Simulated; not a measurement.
# SiO4Ca2, PBE: a self-consistent calculation at fixed positions

Program: an electronic-structure code (development build), plane waves with its own PAW datasets. The cell is a known structure type with other elements put in, then strained and with its atoms displaced. It was generated, and needn't be a real material.

## Input

Lengths are in Å, energies in eV and positions fractional. Keys for the starting density, mixing and convergence are left out.

```yaml
crystal:
  lattice:
    - [0.002537, 3.66878, -0.030323]
    - [3.706802, 0.002537, -0.017614]
    - [1.882947, 1.884338, -5.923613]
  atoms:
    - { symbol: Si, position: [0.043463, 0.015193, 0.997891] }
    - { symbol: O, position: [0.171624, 0.17088, 0.684024] }
    - { symbol: O, position: [0.836348, 0.846869, 0.319287] }
    - { symbol: O, position: [0.986425, 0.498572, 0.9935] }
    - { symbol: O, position: [0.494986, 0.003103, 0.998091] }
    - { symbol: Ca, position: [0.340689, 0.353116, 0.294696] }
    - { symbol: Ca, position: [0.661054, 0.631468, 0.711777] }
kpoints:
  mp_grid: { grid: [5, 5, 3], shift: [0.0, 0.0, 0.5] }
magnetization:
  spin_polarized: false
scf:
  occupations: { method: fermi_dirac }
  lower_state_search: "off"
hamiltonian:
  pseudopotentials: { kind: paw }
  xc: pbe
basis:
  ecutwfc: 420
```

## Result

- Free energy: -6549.1422 eV per cell, -935.5917 eV per atom (its zero depends on the PAW datasets)
- Energy extrapolated to zero smearing: -6549.1422 eV per cell
- Valence electrons: 48
- k-points at the start of the run: 38
- Spin: not polarised

Electrons near each atom are the smooth valence density's integral over a sphere (radii in Å: Si 1.40, O 0.95, Ca 1.40). The spheres may overlap, only waves up to 11 Å⁻¹ are summed, and the values aren't ionic charges.

| Atom | Electrons |
|---|---|
| Si 1 | 5.61 |
| O 2 | 5.72 |
| O 3 | 5.69 |
| O 4 | 5.83 |
| O 5 | 5.89 |
| Ca 6 | 8.53 |
| Ca 7 | 8.58 |

Long-wave Fourier components of the smooth valence density, as the integral over the cell of the density times exp(-iG·r), in electrons:

| h k l | d, Å | Re | Im |
|---|---|---|---|
| 0 0 1 | 5.899 | 5.06 | 0.48 |
| 0 1 1 | 3.546 | -0.46 | -1.00 |
| 0 1 0 | 3.527 | -1.64 | -0.97 |
| 1 0 1 | 3.519 | -1.56 | 0.04 |
| 1 0 0 | 3.487 | -0.66 | -0.22 |
| 0 0 2 | 2.949 | -5.86 | 1.01 |
| 0 1 2 | 2.710 | 1.96 | 0.29 |
| 1 0 2 | 2.705 | 1.31 | 0.22 |
| 0 1 -1 | 2.685 | 1.49 | 0.94 |
| 1 0 -1 | 2.661 | 1.88 | 0.15 |
| 1 1 1 | 2.609 | 10.4 | -1.44 |
| 1 -1 0 | 2.606 | 10.4 | -0.95 |
| 1 1 2 | 2.402 | -11.8 | -0.73 |
| 1 -1 1 | 2.388 | -11.3 | -0.74 |

This state isn't known to be the ground state.
